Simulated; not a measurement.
# V2Rh4Sn2, r2SCAN: a self-consistent calculation at fixed positions

Program: an electronic-structure code (development build), plane waves with its own PAW datasets. The cell is strained, with displaced atoms. It was generated, and needn't be a real material.

## Input

Lengths are in Å, energies in eV and positions fractional. Keys for the starting density, mixing and convergence are left out.

```yaml
crystal:
  lattice:
    - [-3.157179, -0.021864, 3.141052]
    - [3.169032, 0.001261, 3.152906]
    - [0.023125, 6.307612, -0.020603]
  atoms:
    - { symbol: V, position: [0.957181, 0.977118, 0.51742] }
    - { symbol: V, position: [0.493155, 0.561052, 0.019078] }
    - { symbol: Rh, position: [0.044776, 0.515003, 0.221665] }
    - { symbol: Rh, position: [0.501432, 0.010247, 0.751839] }
    - { symbol: Rh, position: [0.005501, 0.472544, 0.747916] }
    - { symbol: Rh, position: [0.475049, 0.006872, 0.25535] }
    - { symbol: Sn, position: [0.033174, 0.025825, 0.993517] }
    - { symbol: Sn, position: [0.535815, 0.49524, 0.550482] }
kpoints:
  mp_grid: { grid: [4, 4, 3], shift: [0.5, 0.5, 0.5] }
magnetization:
  spin_polarized: false
scf:
  occupations: { method: methfessel_paxton, width: 0.0123 }
  lower_state_search: "off"
hamiltonian:
  pseudopotentials: { kind: paw }
  xc: r2scan
basis:
  ecutwfc: 500
```

## Result

- Free energy: -43573.5291 eV per cell, -5446.6911 eV per atom (its zero depends on the PAW datasets)
- Energy extrapolated to zero smearing: -43573.5291 eV per cell
- Valence electrons: 122
- k-points at the start of the run: 24
- Spin: not polarised

Electrons near each atom are the smooth valence density's integral over a sphere (radii in Å: V 1.40, Rh 1.40, Sn 1.40). The spheres may overlap, only waves up to 11 Å⁻¹ are summed, and the values aren't ionic charges.

| Atom | Electrons |
|---|---|
| V 1 | 12.07 |
| V 2 | 12.23 |
| Rh 3 | 16.38 |
| Rh 4 | 16.57 |
| Rh 5 | 16.59 |
| Rh 6 | 16.35 |
| Sn 7 | 12.60 |
| Sn 8 | 12.61 |

Long-wave Fourier components of the smooth valence density, as its integral over the cell times exp(-iG·r), in electrons:

| h k l | d, Å | Re | Im |
|---|---|---|---|
| 0 0 1 | 6.307 | 2.74 | 4.41 |
| 0 1 0 | 4.470 | 0.73 | 0.81 |
| 1 0 0 | 4.453 | -0.70 | -3.81 |
| 1 0 -1 | 3.655 | 7.83 | -7.56 |
| 0 1 1 | 3.648 | 2.09 | 0.55 |
| 0 1 -1 | 3.646 | -5.88 | 1.73 |
| 1 0 1 | 3.621 | -4.03 | -7.23 |
| 1 -1 0 | 3.163 | -11.1 | 3.70 |
| 0 0 2 | 3.154 | -12.0 | -11.6 |
| 1 1 0 | 3.147 | -11.6 | -2.06 |
| 1 -1 -1 | 2.836 | -0.71 | 1.85 |
| 1 1 -1 | 2.823 | -4.24 | -8.13 |
| 1 -1 1 | 2.819 | -2.29 | 6.45 |
| 1 1 1 | 2.808 | 2.00 | -4.70 |

This state isn't known to be the ground state.
